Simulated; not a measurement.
# Cd2Pr2, r2SCAN: a self-consistent calculation at fixed positions

Program: an electronic-structure code (development build), plane waves with its own PAW datasets. The cell matches entry 9008812 of the Crystallography Open Database, at 1.015 times its volume per atom.

## Input

Lengths are in Å, energies in eV and positions fractional. Keys for the starting density, mixing and convergence are left out.

```yaml
crystal:
  lattice:
    - [7.6788726, 0.0, 0.0]
    - [0.0, 3.8394363, 0.0]
    - [0.0, 0.0, 3.8394363]
  atoms:
    - { symbol: Cd, position: [0.0, 0.0, 0.0] }
    - { symbol: Cd, position: [0.5, 0.0, 0.0] }
    - { symbol: Pr, position: [0.25, 0.5, 0.5], spin: 2.0 }
    - { symbol: Pr, position: [0.75, 0.5, 0.5], spin: -2.0 }
kpoints:
  mp_grid: { grid: [3, 5, 5], shift: [0.0, 0.5, 0.5] }
magnetization:
  spin_polarized: true
scf:
  occupations: { method: fermi_dirac }
hamiltonian:
  pseudopotentials: { kind: paw }
  xc: r2scan
basis:
  ecutwfc: 500
```

## Result

- Free energy: -30435.3270 eV per cell, -7608.8317 eV per atom (its zero depends on the PAW datasets)
- Energy extrapolated to zero smearing: -30435.2119 eV per cell
- Valence electrons: 66
- k-points at the start of the run: 12
- Spin: collinear
- Total spin moment of the cell: about 0.0 μB

Electrons near each atom are the smooth valence density's integral over a sphere (radii in Å: Cd 1.40, Pr 1.40). The spheres may overlap, only waves up to 11 Å⁻¹ are summed, and the values aren't ionic charges. The spin moments are the program's own, from other spheres that don't overlap.

| Atom | Electrons | Spin moment, μB |
|---|---|---|
| Cd 1 | 18.84 | 0.00 |
| Cd 2 | 18.84 | 0.00 |
| Pr 3 | 10.44 | 2.45 |
| Pr 4 | 10.44 | -2.45 |

Long-wave Fourier components of the smooth valence density, as the integral over the cell of the density times exp(-iG·r), in electrons:

| h k l | d, Å | Re | Im |
|---|---|---|---|
| 0 0 1 | 3.839 | 16.1 | 0.00 |
| 0 1 0 | 3.839 | 16.1 | 0.00 |
| 2 0 0 | 3.839 | 16.1 | 0.00 |
| 0 1 1 | 2.715 | 34.6 | 0.00 |
| 0 1 -1 | 2.715 | 34.6 | 0.00 |
| 2 0 1 | 2.715 | 34.7 | 0.00 |
| 2 0 -1 | 2.715 | 34.7 | 0.00 |
| 2 1 0 | 2.715 | 34.7 | 0.00 |
| 2 -1 0 | 2.715 | 34.7 | 0.00 |
| 2 1 1 | 2.217 | 13.9 | 0.00 |
| 2 1 -1 | 2.217 | 13.9 | 0.00 |
| 2 -1 1 | 2.217 | 13.9 | 0.00 |
| 2 -1 -1 | 2.217 | 13.9 | 0.00 |
| 0 0 2 | 1.920 | 22.0 | 0.00 |

This state isn't known to be the ground state. An open f shell has many self-consistent states, and a run often ends in a higher one.
